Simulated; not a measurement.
# Sn2Cd2S8Li4, r2SCAN: a self-consistent calculation at fixed positions

Program: an electronic-structure code (development build), plane waves with its own PAW datasets. The cell matches entry 4302974 of the Crystallography Open Database, at 0.972 times its volume per atom.

## Input

Lengths are in Å, energies in eV and positions fractional. Keys for the starting density, mixing and convergence are left out.

```yaml
crystal:
  lattice:
    - [7.87918, 0.0, 0.0]
    - [0.0, 6.90155, 0.0]
    - [0.0, 0.0, 6.426352]
  atoms:
    - { symbol: Sn, position: [0.5, 0.16993, 0.80797] }
    - { symbol: Sn, position: [0.0, 0.83007, 0.30797] }
    - { symbol: Cd, position: [0.5, 0.84284, 0.30459] }
    - { symbol: Cd, position: [0.0, 0.15716, 0.80459] }
    - { symbol: S, position: [0.5, 0.18476, 0.1754] }
    - { symbol: S, position: [0.0, 0.81524, 0.6754] }
    - { symbol: S, position: [0.5, 0.84406, 0.6973] }
    - { symbol: S, position: [0.0, 0.15594, 0.1973] }
    - { symbol: S, position: [0.25928, 0.3368, 0.6806] }
    - { symbol: S, position: [0.24072, 0.6632, 0.1806] }
    - { symbol: S, position: [0.74072, 0.3368, 0.6806] }
    - { symbol: S, position: [0.75928, 0.6632, 0.1806] }
    - { symbol: Li, position: [0.2453, 0.3324, 0.304] }
    - { symbol: Li, position: [0.2547, 0.6676, 0.804] }
    - { symbol: Li, position: [0.7547, 0.3324, 0.304] }
    - { symbol: Li, position: [0.7453, 0.6676, 0.804] }
kpoints:
  mp_grid: { grid: [3, 3, 3], shift: [0.0, 0.5, 0.5] }
magnetization:
  spin_polarized: false
scf:
  occupations: { method: fermi_dirac }
  lower_state_search: "off"
hamiltonian:
  pseudopotentials: { kind: paw }
  xc: r2scan
basis:
  ecutwfc: 500
```

## Result

- Free energy: -36696.7960 eV per cell, -2293.5498 eV per atom (its zero depends on the PAW datasets)
- Energy extrapolated to zero smearing: -36696.7960 eV per cell
- Valence electrons: 128
- k-points at the start of the run: 8
- Spin: not polarised

Electrons near each atom are the smooth valence density's integral over a sphere (radii in Å: Sn 1.40, Cd 1.40, S 1.32, Li 1.40). The spheres may overlap, only waves up to 11 Å⁻¹ are summed, and the values aren't ionic charges.

| Atom | Electrons |
|---|---|
| Sn 1 | 12.45 |
| Sn 2 | 12.45 |
| Cd 3 | 18.77 |
| Cd 4 | 18.77 |
| S 5 | 5.44 |
| S 6 | 5.44 |
| S 7 | 5.44 |
| S 8 | 5.44 |
| S 9 | 5.43 |
| S 10 | 5.43 |
| S 11 | 5.43 |
| S 12 | 5.43 |
| Li 13 | 2.92 |
| Li 14 | 2.92 |
| Li 15 | 2.92 |
| Li 16 | 2.92 |

Long-wave Fourier components of the smooth valence density, as its integral over the cell times exp(-iG·r), in electrons:

| h k l | d, Å | Re | Im |
|---|---|---|---|
| 0 1 0 | 6.902 | 25.9 | 0.00 |
| 1 1 0 | 5.192 | 0.00 | -7.56 |
| 1 -1 0 | 5.192 | 0.00 | 7.56 |
| 1 0 1 | 4.980 | 2.79 | 9.69 |
| 1 0 -1 | 4.980 | 2.79 | -9.69 |
| 0 1 1 | 4.703 | 35.6 | -13.0 |
| 0 1 -1 | 4.703 | -35.6 | -13.0 |
| 1 1 1 | 4.038 | 2.21 | 6.61 |
| 1 1 -1 | 4.038 | 2.21 | -6.61 |
| 1 -1 1 | 4.038 | 2.21 | 6.61 |
| 1 -1 -1 | 4.038 | 2.21 | -6.61 |
| 2 0 0 | 3.940 | 41.9 | 0.00 |
| 0 2 0 | 3.451 | -38.3 | 0.00 |
| 2 1 0 | 3.421 | 41.5 | 0.00 |

This state isn't known to be the ground state.
